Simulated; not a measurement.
# La2O2I2, PBEsol +U with spin-orbit coupling: a self-consistent calculation at fixed positions

Program: an electronic-structure code (development build), plane waves with its own PAW datasets. The cell matches entry 9009171 of the Crystallography Open Database, at 0.978 times its volume per atom.

## Input

Lengths are in Å, energies in eV and positions fractional. Keys for the starting density, mixing and convergence are left out.

```yaml
crystal:
  lattice:
    - [4.113041, 0.0, 0.0]
    - [0.0, 4.113041, 0.0]
    - [0.0, 0.0, 9.057821]
  atoms:
    - { symbol: La, position: [0.0, 0.5, 0.135] }
    - { symbol: La, position: [0.5, 0.0, 0.865] }
    - { symbol: O, position: [0.0, 0.0, 0.0] }
    - { symbol: O, position: [0.5, 0.5, 0.0] }
    - { symbol: I, position: [0.0, 0.5, 0.66] }
    - { symbol: I, position: [0.5, 0.0, 0.34] }
kpoints:
  mp_grid: { grid: [5, 5, 2], shift: [0.5, 0.5, 0.0] }
magnetization:
  noncollinear: true
  spin_orbit: true
scf:
  occupations: { method: fermi_dirac }
hamiltonian:
  pseudopotentials: { kind: paw_fr }
  xc: pbesol
  hubbard:
    projectors: all-electron-ortho-atomic
    sites: [{ species: La, l: f, u_eff: 7.64 }]
basis:
  ecutwfc: 420
```

## Result

- Free energy: -28335.5905 eV per cell, -4722.5984 eV per atom (its zero depends on the PAW datasets)
- Energy extrapolated to zero smearing: -28335.5905 eV per cell
- Valence electrons: 68
- k-points at the start of the run: 12
- Spin: spinor wavefunctions, with every site's spin moment under 0.01 μB

Electrons near each atom are the smooth valence density's integral over a sphere (radii in Å: La 1.40, O 0.95, I 1.40). The spheres may overlap, only waves up to 11 Å⁻¹ are summed, and the values aren't ionic charges.

| Atom | Electrons |
|---|---|
| La 1 | 8.20 |
| La 2 | 8.20 |
| O 3 | 5.69 |
| O 4 | 5.69 |
| I 5 | 15.15 |
| I 6 | 15.15 |

Eigenvalues of the Hubbard occupation matrices (spin and orbital together):

- La 1 4f: 0.01 0.01 0.01 0.01 0.01 0.01 0.01 0.01 0.01 0.01 0.01 0.01 0.01 0.01
- La 2 4f: 0.01 0.01 0.01 0.01 0.01 0.01 0.01 0.01 0.01 0.01 0.01 0.01 0.01 0.01

Long-wave Fourier components of the smooth valence density, as its integral over the cell times exp(-iG·r), in electrons:

| h k l | d, Å | Re | Im |
|---|---|---|---|
| 0 0 1 | 9.058 | 7.33 | 0.00 |
| 0 0 2 | 4.529 | -2.07 | 0.00 |
| 0 1 1 | 3.745 | 0.00 | -12.1 |
| 0 1 -1 | 3.745 | 0.00 | 12.1 |
| 1 0 1 | 3.745 | 0.00 | 12.1 |
| 1 0 -1 | 3.745 | 0.00 | -12.1 |
| 0 1 2 | 3.045 | 0.00 | 26.7 |
| 0 1 -2 | 3.045 | 0.00 | -26.7 |
| 1 0 2 | 3.045 | 0.00 | -26.7 |
| 1 0 -2 | 3.045 | 0.00 | 26.7 |
| 0 0 3 | 3.019 | 22.6 | 0.00 |
| 1 1 0 | 2.908 | -18.3 | 0.00 |
| 1 -1 0 | 2.908 | -18.3 | 0.00 |
| 1 1 1 | 2.769 | 14.1 | 0.00 |

This state isn't known to be the ground state.
